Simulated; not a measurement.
# TiS2Li, revPBE +U with spin-orbit coupling: a self-consistent calculation at fixed positions

Program: an electronic-structure code (development build), plane waves with its own PAW datasets. The cell matches entry 1529788 of the Crystallography Open Database, at 1.037 times its volume per atom.

## Input

Lengths are in Å, energies in eV and positions fractional. Keys for the starting density, mixing and convergence are left out.

```yaml
crystal:
  lattice:
    - [3.50119047, 0.0, 0.0]
    - [-1.75059523, 3.03211799, 0.0]
    - [0.0, 0.0, 6.26337569]
  atoms:
    - { symbol: Ti, position: [0.0, 0.0, 0.0], spin: 1, spin_axis: [1.0, 0.0, 0.0] }
    - { symbol: S, position: [0.33333, 0.66667, 0.238] }
    - { symbol: S, position: [0.66667, 0.33333, 0.762] }
    - { symbol: Li, position: [0.0, 0.0, 0.5] }
kpoints:
  mp_grid: { grid: [6, 6, 3], shift: [0.0, 0.0, 0.5] }
magnetization:
  noncollinear: true
  spin_orbit: true
scf:
  occupations: { method: cold, width: 0.0445 }
hamiltonian:
  pseudopotentials: { kind: paw_fr }
  xc: revpbe
  hubbard:
    projectors: all-electron-ortho-atomic
    sites: [{ species: Ti, l: d, u_eff: 5.74 }]
basis:
  ecutwfc: 420
```

## Result

- Free energy: -4518.8372 eV per cell, -1129.7093 eV per atom (its zero depends on the PAW datasets)
- Energy extrapolated to zero smearing: -4518.8372 eV per cell
- Valence electrons: 27
- k-points at the start of the run: 34
- Spin: spinor wavefunctions
- Total spin moment of the cell: about (-0.8, 0.0, 0.0) μB

Electrons near each atom are the smooth valence density's integral over a sphere (radii in Å: Ti 1.40, S 1.32, Li 1.40). The spheres may overlap, only waves up to 11 Å⁻¹ are summed, and the values aren't ionic charges. The spin moments are the program's own, under a smooth weight round each atom that overlaps its neighbours', so an atom can show some of a neighbour's spin and they needn't add up to the total.

| Atom | Electrons | Spin moment (x, y, z), μB |
|---|---|---|
| Ti 1 | 10.79 | -0.70, 0.00, 0.00 |
| S 2 | 5.51 | 0.01, 0.00, 0.00 |
| S 3 | 5.51 | 0.01, 0.00, 0.00 |
| Li 4 | 2.73 | 0.00, 0.00, 0.00 |

Eigenvalues of the Hubbard occupation matrices (spin and orbital together):

- Ti 1 3d: 0.05 0.06 0.07 0.07 0.08 0.25 0.25 0.28 0.31 0.98

Long-wave Fourier components of the smooth valence density, as its integral over the cell times exp(-iG·r), in electrons:

| h k l | d, Å | Re | Im |
|---|---|---|---|
| 0 0 1 | 6.263 | 8.56 | 0.00 |
| 0 0 2 | 3.132 | 3.57 | 0.00 |
| 1 0 0 | 3.032 | 6.32 | 0.00 |
| 1 -1 0 | 3.032 | 6.32 | 0.00 |
| 0 1 0 | 3.032 | 6.37 | 0.00 |
| 1 0 1 | 2.729 | 0.81 | 0.00 |
| 1 0 -1 | 2.729 | 8.62 | 0.00 |
| 1 -1 1 | 2.729 | 8.62 | 0.00 |
| 1 -1 -1 | 2.729 | 0.81 | 0.00 |
| 0 1 1 | 2.729 | 8.56 | 0.00 |
| 0 1 -1 | 2.729 | 0.91 | 0.00 |
| 1 0 2 | 2.178 | 7.63 | 0.00 |
| 1 0 -2 | 2.178 | 8.47 | 0.00 |
| 1 -1 2 | 2.178 | 8.47 | 0.00 |

This state isn't known to be the ground state.
